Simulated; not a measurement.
# AuTi2, r2SCANh: a self-consistent calculation at fixed positions

Program: an electronic-structure code (development build), plane waves with its own PAW datasets. The cell is a known structure type with other elements put in, at an estimated volume. It was generated, and needn't be a real material.

## Input

Lengths are in Å, energies in eV and positions fractional. Keys for the starting density, mixing and convergence are left out.

```yaml
crystal:
  lattice:
    - [0.0, 2.87677751, 2.87677751]
    - [2.87677751, 0.0, 2.87677751]
    - [2.87677751, 2.87677751, 0.0]
  atoms:
    - { symbol: Au, position: [0.0, 0.0, 0.0] }
    - { symbol: Ti, position: [0.25, 0.25, 0.25] }
    - { symbol: Ti, position: [0.75, 0.75, 0.75] }
kpoints:
  mp_grid: { grid: [3, 3, 3], shift: [0, 0, 0] }
magnetization:
  spin_polarized: false
scf:
  occupations: { method: fermi_dirac }
hamiltonian:
  pseudopotentials: { kind: paw }
  xc: r2scanh
basis:
  ecutwfc: 500
```

## Result

The hybrid ran on the mesh above. Its free energy and density were then corrected to a 5×5×5 mesh, by adding the change that an r2SCAN run showed between the two meshes.

- Free energy: -18168.0660 eV per cell, -6056.0220 eV per atom (its zero depends on the PAW datasets)
- Valence electrons: 43
- k-points at the start of the run: 4
- Spin: not polarised

Electrons near each atom are the smooth valence density's integral over a sphere (radii in Å: Au 1.40, Ti 1.40). The spheres may overlap, only waves up to 11 Å⁻¹ are summed, and the values aren't ionic charges.

| Atom | Electrons |
|---|---|
| Au 1 | 18.74 |
| Ti 2 | 11.35 |
| Ti 3 | 11.35 |

Long-wave Fourier components of the smooth valence density, as its integral over the cell times exp(-iG·r), in electrons:

| h k l | d, Å | Re | Im |
|---|---|---|---|
| 0 0 1 | 3.322 | 12.7 | 0.00 |
| 0 1 0 | 3.322 | 12.7 | 0.00 |
| 1 0 0 | 3.322 | 12.7 | 0.00 |
| 1 1 1 | 3.322 | 12.7 | 0.00 |
| 0 1 1 | 2.877 | -2.81 | 0.00 |
| 1 0 1 | 2.877 | -2.81 | 0.00 |
| 1 1 0 | 2.877 | -2.81 | 0.00 |
| 0 1 -1 | 2.034 | 16.9 | 0.00 |
| 1 0 -1 | 2.034 | 16.9 | 0.00 |
| 1 1 2 | 2.034 | 16.9 | 0.00 |
| 1 2 1 | 2.034 | 16.9 | 0.00 |
| 1 -1 0 | 2.034 | 16.9 | 0.00 |
| 2 1 1 | 2.034 | 16.9 | 0.00 |
| 0 1 2 | 1.735 | 5.15 | 0.00 |

This state isn't known to be the ground state.
